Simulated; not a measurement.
# La2Sn2Cd2, a composed functional: a self-consistent calculation at fixed positions

Program: an electronic-structure code (development build), plane waves with its own PAW datasets. The cell is a known structure type with other elements put in, at an estimated volume, with no exact symmetry. It was generated, and needn't be a real material.

## Input

Lengths are in Å, energies in eV and positions fractional. Keys for the starting density, mixing and convergence are left out.

```yaml
crystal:
  lattice:
    - [-0.00396136, 4.65733539, 0.00481065]
    - [4.65938482, -0.00396136, -0.00250239]
    - [2.33199056, 2.31846149, -7.96196546]
  atoms:
    - { symbol: La, position: [0.95395, 0.919975, 0.042175] }
    - { symbol: La, position: [0.744909, 0.281334, 0.478579] }
    - { symbol: Sn, position: [0.418386, 0.348535, 0.205431] }
    - { symbol: Sn, position: [0.146946, 0.672499, 0.676351] }
    - { symbol: Cd, position: [0.571548, 0.645642, 0.86227] }
    - { symbol: Cd, position: [0.332373, 0.789094, 0.339684] }
kpoints:
  mp_grid: { grid: [4, 4, 3], shift: [0.5, 0.0, 0.0] }
magnetization:
  spin_polarized: false
scf:
  occupations: { method: methfessel_paxton, width: 0.1472 }
  lower_state_search: "off"
hamiltonian:
  pseudopotentials: { kind: paw }
  xc: { exchange: r2scan, correlation: pbesol }
basis:
  ecutwfc: 500
```

## Result

- Free energy: -41201.7642 eV per cell, -6866.9607 eV per atom (its zero depends on the PAW datasets)
- Energy extrapolated to zero smearing: -41201.7632 eV per cell
- Valence electrons: 90
- k-points at the start of the run: 24
- Spin: not polarised

Electrons near each atom are the smooth valence density's integral over a sphere (radii in Å: La 1.40, Sn 1.40, Cd 1.40). The spheres may overlap, only waves up to 11 Å⁻¹ are summed, and the values aren't ionic charges.

| Atom | Electrons |
|---|---|
| La 1 | 8.14 |
| La 2 | 8.16 |
| Sn 3 | 12.57 |
| Sn 4 | 12.35 |
| Cd 5 | 18.88 |
| Cd 6 | 19.10 |

Long-wave Fourier components of the smooth valence density, as its integral over the cell times exp(-iG·r), in electrons:

| h k l | d, Å | Re | Im |
|---|---|---|---|
| 0 0 1 | 7.963 | -0.30 | -6.09 |
| 0 1 1 | 4.473 | -14.7 | -8.09 |
| 1 0 0 | 4.473 | -19.8 | -12.5 |
| 0 1 0 | 4.471 | -12.8 | 26.5 |
| 1 0 1 | 4.468 | -18.0 | 18.7 |
| 0 0 2 | 3.982 | -13.3 | 15.0 |
| 1 0 -1 | 3.505 | 7.62 | 1.93 |
| 0 1 2 | 3.504 | -9.71 | -10.9 |
| 0 1 -1 | 3.500 | 9.23 | 10.9 |
| 1 0 2 | 3.497 | 8.91 | -3.63 |
| 1 -1 0 | 3.297 | -1.66 | 3.11 |
| 1 1 1 | 3.291 | -2.05 | -6.60 |
| 1 -1 -1 | 3.048 | 32.4 | -3.58 |
| 1 -1 1 | 3.044 | 24.1 | 6.98 |

This state isn't known to be the ground state.
